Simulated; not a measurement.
# Te2Au2Rb2Mg, PBEsol: a self-consistent calculation at fixed positions

Program: an electronic-structure code (development build), plane waves with its own PAW datasets. The cell is a crystal's, with a point defect. It was generated, and needn't be a real material.

## Input

Lengths are in Å, energies in eV and positions fractional. Keys for the starting density, mixing and convergence are left out.

```yaml
crystal:
  lattice:
    - [6.005325, -0.021404, 0.010625]
    - [-0.01831, 5.204994, 0.023835]
    - [0.012897, 0.033818, 7.445871]
  atoms:
    - { symbol: Te, position: [0.263054, 0.018307, 0.290666] }
    - { symbol: Te, position: [0.761344, 0.995082, 0.702952] }
    - { symbol: Au, position: [0.987713, 0.015842, 0.006315] }
    - { symbol: Au, position: [0.484497, 0.0179, 0.001656] }
    - { symbol: Rb, position: [0.260505, 0.496822, 0.702427] }
    - { symbol: Rb, position: [0.787081, 0.47842, 0.304145] }
    - { symbol: Mg, position: [0.168723, 0.697151, 0.109277] }
kpoints:
  mp_grid: { grid: [3, 4, 3], shift: [0.0, 0.5, 0.0] }
magnetization:
  spin_polarized: false
scf:
  occupations: { method: fermi_dirac }
  lower_state_search: "off"
hamiltonian:
  pseudopotentials: { kind: paw }
  xc: pbesol
basis:
  ecutwfc: 420
```

## Result

- Free energy: -48162.4538 eV per cell, -6880.3505 eV per atom (its zero depends on the PAW datasets)
- Energy extrapolated to zero smearing: -48162.3925 eV per cell
- Valence electrons: 98
- k-points at the start of the run: 18
- Spin: not polarised

Electrons near each atom are the smooth valence density's integral over a sphere (radii in Å: Te 1.40, Au 1.40, Rb 1.40, Mg 1.40). The spheres may overlap, only waves up to 11 Å⁻¹ are summed, and the values aren't ionic charges.

| Atom | Electrons |
|---|---|
| Te 1 | 14.37 |
| Te 2 | 14.11 |
| Au 3 | 18.03 |
| Au 4 | 17.89 |
| Rb 5 | 7.46 |
| Rb 6 | 7.47 |
| Mg 7 | 9.96 |

Long-wave Fourier components of the smooth valence density, as its integral over the cell times exp(-iG·r), in electrons:

| h k l | d, Å | Re | Im |
|---|---|---|---|
| 0 0 1 | 7.446 | 29.4 | -6.66 |
| 1 0 0 | 6.005 | 5.43 | -8.20 |
| 0 1 0 | 5.205 | 42.1 | 2.65 |
| 1 0 1 | 4.682 | -14.1 | -9.60 |
| 1 0 -1 | 4.666 | 19.9 | -3.71 |
| 0 1 1 | 4.284 | 27.0 | 4.09 |
| 0 1 -1 | 4.248 | 21.9 | 2.82 |
| 1 -1 0 | 3.947 | -7.68 | -1.71 |
| 1 1 0 | 3.919 | 3.20 | 5.97 |
| 0 0 2 | 3.723 | 1.68 | -9.46 |
| 1 -1 -1 | 3.494 | 24.4 | -8.98 |
| 1 1 1 | 3.481 | -21.4 | 3.40 |
| 1 -1 1 | 3.481 | -35.6 | 5.20 |
| 1 1 -1 | 3.455 | 29.9 | 4.51 |

This state isn't known to be the ground state.
